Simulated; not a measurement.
# Br4Be2, revPBE: a self-consistent calculation at fixed positions

Program: an electronic-structure code (development build), plane waves with its own PAW datasets. The cell matches entry 1526850 of the Crystallography Open Database, at 1.034 times its volume per atom.

## Input

Lengths are in Å, energies in eV and positions fractional. Keys for the starting density, mixing and convergence are left out.

```yaml
crystal:
  lattice:
    - [0.0, 0.0, 5.605255]
    - [5.631547, 0.0, 0.0]
    - [2.815774, 5.260931, -2.802628]
  atoms:
    - { symbol: Br, position: [0.11501, 0.09919, 0.23002] }
    - { symbol: Br, position: [0.88499, 0.90081, 0.76998] }
    - { symbol: Br, position: [0.38499, 0.32921, 0.76998] }
    - { symbol: Br, position: [0.61501, 0.67079, 0.23002] }
    - { symbol: Be, position: [0.25, 0.0, 0.0] }
    - { symbol: Be, position: [0.75, 0.0, 0.0] }
kpoints:
  mp_grid: { grid: [4, 4, 4], shift: [0.0, 0.0, 0.0] }
magnetization:
  spin_polarized: false
scf:
  occupations: { method: fermi_dirac }
  lower_state_search: "off"
hamiltonian:
  pseudopotentials: { kind: paw }
  xc: revpbe
basis:
  ecutwfc: 420
```

## Result

- Free energy: -11343.7787 eV per cell, -1890.6298 eV per atom (its zero depends on the PAW datasets)
- Energy extrapolated to zero smearing: -11343.7787 eV per cell
- Valence electrons: 32
- k-points at the start of the run: 18
- Spin: not polarised

Electrons near each atom are the smooth valence density's integral over a sphere (radii in Å: Br 1.40, Be 1.31). The spheres may overlap, only waves up to 11 Å⁻¹ are summed, and the values aren't ionic charges.

| Atom | Electrons |
|---|---|
| Br 1 | 6.17 |
| Br 2 | 6.17 |
| Br 3 | 6.17 |
| Br 4 | 6.17 |
| Be 5 | 2.12 |
| Be 6 | 2.12 |

Long-wave Fourier components of the smooth valence density, as its integral over the cell times exp(-iG·r), in electrons:

| h k l | d, Å | Re | Im |
|---|---|---|---|
| 0 0 1 | 5.261 | 5.15 | 0.00 |
| 0 1 0 | 4.965 | 5.70 | 0.00 |
| 0 1 1 | 4.965 | 5.70 | 0.00 |
| 1 -1 0 | 3.170 | 12.2 | 0.00 |
| 1 1 1 | 3.170 | -12.2 | 0.00 |
| 1 1 -1 | 3.170 | 12.2 | 0.00 |
| 1 -1 -2 | 3.170 | -12.2 | 0.00 |
| 0 1 -1 | 2.977 | -0.62 | 0.00 |
| 0 1 2 | 2.977 | -0.62 | 0.00 |
| 0 2 1 | 2.816 | -8.04 | 0.00 |
| 2 0 -1 | 2.803 | 9.35 | 0.00 |
| 0 0 2 | 2.631 | -7.52 | 0.00 |
| 0 2 0 | 2.483 | -0.45 | 0.00 |
| 0 2 2 | 2.483 | -0.45 | 0.00 |

This state isn't known to be the ground state.
